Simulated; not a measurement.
# Sr2Mg2F7Cl, PBEsol: a self-consistent calculation at fixed positions

Program: an electronic-structure code (development build), plane waves with its own PAW datasets. The cell is a crystal's, with a point defect. It was generated, and needn't be a real material.

## Input

Lengths are in Å, energies in eV and positions fractional. Keys for the starting density, mixing and convergence are left out.

```yaml
crystal:
  lattice:
    - [4.072329, 0.011628, -0.027353]
    - [2.014769, -7.835634, 0.129195]
    - [0.039171, 0.111197, -5.999052]
  atoms:
    - { symbol: Sr, position: [0.337547, 0.321218, 0.966076] }
    - { symbol: Sr, position: [0.651511, 0.688927, 0.459277] }
    - { symbol: Mg, position: [0.911979, 0.161169, 0.388165] }
    - { symbol: Mg, position: [0.082304, 0.833338, 0.896808] }
    - { symbol: F, position: [0.837154, 0.322889, 0.676594] }
    - { symbol: F, position: [0.172379, 0.673484, 0.182255] }
    - { symbol: Cl, position: [0.026533, 0.93494, 0.576432] }
    - { symbol: F, position: [0.977455, 0.072343, 0.074994] }
    - { symbol: F, position: [0.795284, 0.398244, 0.212266] }
    - { symbol: F, position: [0.212607, 0.608777, 0.707612] }
    - { symbol: F, position: [0.412113, 0.16885, 0.376261] }
    - { symbol: F, position: [0.570485, 0.823415, 0.890437] }
kpoints:
  mp_grid: { grid: [5, 3, 3], shift: [0.5, 0.5, 0.0] }
magnetization:
  spin_polarized: false
scf:
  occupations: { method: fermi_dirac }
  lower_state_search: "off"
hamiltonian:
  pseudopotentials: { kind: paw }
  xc: pbesol
basis:
  ecutwfc: 420
```

## Result

- Free energy: -17493.0214 eV per cell, -1457.7518 eV per atom (its zero depends on the PAW datasets)
- Energy extrapolated to zero smearing: -17493.0214 eV per cell
- Valence electrons: 96
- k-points at the start of the run: 23
- Spin: not polarised

Electrons near each atom are the smooth valence density's integral over a sphere (radii in Å: Sr 1.40, Mg 1.40, F 0.96, Cl 1.28). The spheres may overlap, only waves up to 11 Å⁻¹ are summed, and the values aren't ionic charges.

| Atom | Electrons |
|---|---|
| Sr 1 | 7.91 |
| Sr 2 | 7.98 |
| Mg 3 | 9.71 |
| Mg 4 | 9.68 |
| F 5 | 6.68 |
| F 6 | 6.68 |
| Cl 7 | 6.46 |
| F 8 | 6.71 |
| F 9 | 6.69 |
| F 10 | 6.70 |
| F 11 | 6.72 |
| F 12 | 6.72 |

Long-wave Fourier components of the smooth valence density, as its integral over the cell times exp(-iG·r), in electrons:

| h k l | d, Å | Re | Im |
|---|---|---|---|
| 0 1 0 | 7.837 | 3.92 | 0.23 |
| 0 0 1 | 5.996 | 1.01 | -1.57 |
| 0 1 -1 | 4.849 | 13.6 | 6.55 |
| 0 1 1 | 4.680 | -12.7 | 5.32 |
| 1 0 0 | 3.946 | 16.1 | -0.76 |
| 1 1 0 | 3.936 | 19.2 | -1.50 |
| 0 2 0 | 3.919 | -19.6 | -1.79 |
| 0 2 -1 | 3.337 | 17.9 | 17.7 |
| 1 0 1 | 3.330 | 6.80 | -11.0 |
| 1 1 1 | 3.296 | -3.59 | 7.99 |
| 1 1 -1 | 3.285 | 6.20 | 8.09 |
| 1 0 -1 | 3.264 | -3.87 | -9.49 |
| 0 2 1 | 3.226 | -16.7 | 15.5 |
| 1 -1 0 | 3.220 | -2.50 | 2.26 |

This state isn't known to be the ground state.
